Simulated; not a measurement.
# Mg4Na4As4, PBEsol: a self-consistent calculation at fixed positions

Program: an electronic-structure code (development build), plane waves with its own PAW datasets. The cell is a slab in vacuum. It was generated, and needn't be a real material.

## Input

Lengths are in Å, energies in eV and positions fractional. Keys for the starting density, mixing and convergence are left out.

```yaml
crystal:
  lattice:
    - [4.436414, 0.0, 0.0]
    - [-0.02494, 4.450507, 0.0]
    - [0.0, 0.0, 22.163517]
  atoms:
    - { symbol: Mg, position: [0.036845, 0.015919, 0.050074] }
    - { symbol: Mg, position: [0.056388, 0.047349, 0.358515] }
    - { symbol: Mg, position: [0.560462, 0.54432, 0.030413] }
    - { symbol: Mg, position: [0.453383, 0.548632, 0.354061] }
    - { symbol: Na, position: [0.492404, 0.046818, 0.252082] }
    - { symbol: Na, position: [0.530239, 0.08455, 0.569067] }
    - { symbol: Na, position: [0.964945, 0.491797, 0.156021] }
    - { symbol: Na, position: [0.042854, 0.464678, 0.492061] }
    - { symbol: As, position: [0.419285, 0.028955, 0.111677] }
    - { symbol: As, position: [0.555187, 0.076116, 0.442534] }
    - { symbol: As, position: [0.020268, 0.538213, 0.271914] }
    - { symbol: As, position: [0.004217, 0.448931, 0.600356] }
kpoints:
  mp_grid: { grid: [4, 4, 1], shift: [0.5, 0.5, 0.0] }
magnetization:
  spin_polarized: false
scf:
  occupations: { method: fermi_dirac }
  lower_state_search: "off"
hamiltonian:
  pseudopotentials: { kind: paw }
  xc: pbesol
basis:
  ecutwfc: 420
```

## Result

- Free energy: -32803.5954 eV per cell, -2733.6329 eV per atom (its zero depends on the PAW datasets)
- Energy extrapolated to zero smearing: -32803.4636 eV per cell
- Valence electrons: 136
- k-points at the start of the run: 8
- Spin: not polarised

Electrons near each atom are the smooth valence density's integral over a sphere (radii in Å: Mg 1.40, Na 1.40, As 1.40). The spheres may overlap, only waves up to 11 Å⁻¹ are summed, and the values aren't ionic charges.

| Atom | Electrons |
|---|---|
| Mg 1 | 9.15 |
| Mg 2 | 8.86 |
| Mg 3 | 8.76 |
| Mg 4 | 8.89 |
| Na 5 | 8.28 |
| Na 6 | 8.30 |
| Na 7 | 8.33 |
| Na 8 | 8.44 |
| As 9 | 14.12 |
| As 10 | 13.91 |
| As 11 | 14.02 |
| As 12 | 13.75 |

Long-wave Fourier components of the smooth valence density, as its integral over the cell times exp(-iG·r), in electrons:

| h k l | d, Å | Re | Im |
|---|---|---|---|
| 0 0 1 | 22.163 | -21.9 | -54.3 |
| 0 0 2 | 11.082 | 18.2 | -18.8 |
| 0 0 3 | 7.388 | 7.77 | -5.12 |
| 0 0 4 | 5.541 | -8.02 | -29.1 |
| 0 1 0 | 4.450 | -1.53 | -15.5 |
| 1 0 0 | 4.436 | 2.18 | -7.10 |
| 0 0 5 | 4.433 | 1.31 | -12.0 |
| 0 1 1 | 4.363 | 8.07 | 7.29 |
| 0 1 -1 | 4.363 | 6.06 | 18.2 |
| 1 0 1 | 4.350 | -12.7 | 1.42 |
| 1 0 -1 | 4.350 | 2.42 | -5.31 |
| 0 1 2 | 4.130 | 4.59 | -6.16 |
| 0 1 -2 | 4.130 | 15.6 | -11.7 |
| 1 0 2 | 4.119 | -11.7 | -3.06 |

This state isn't known to be the ground state.
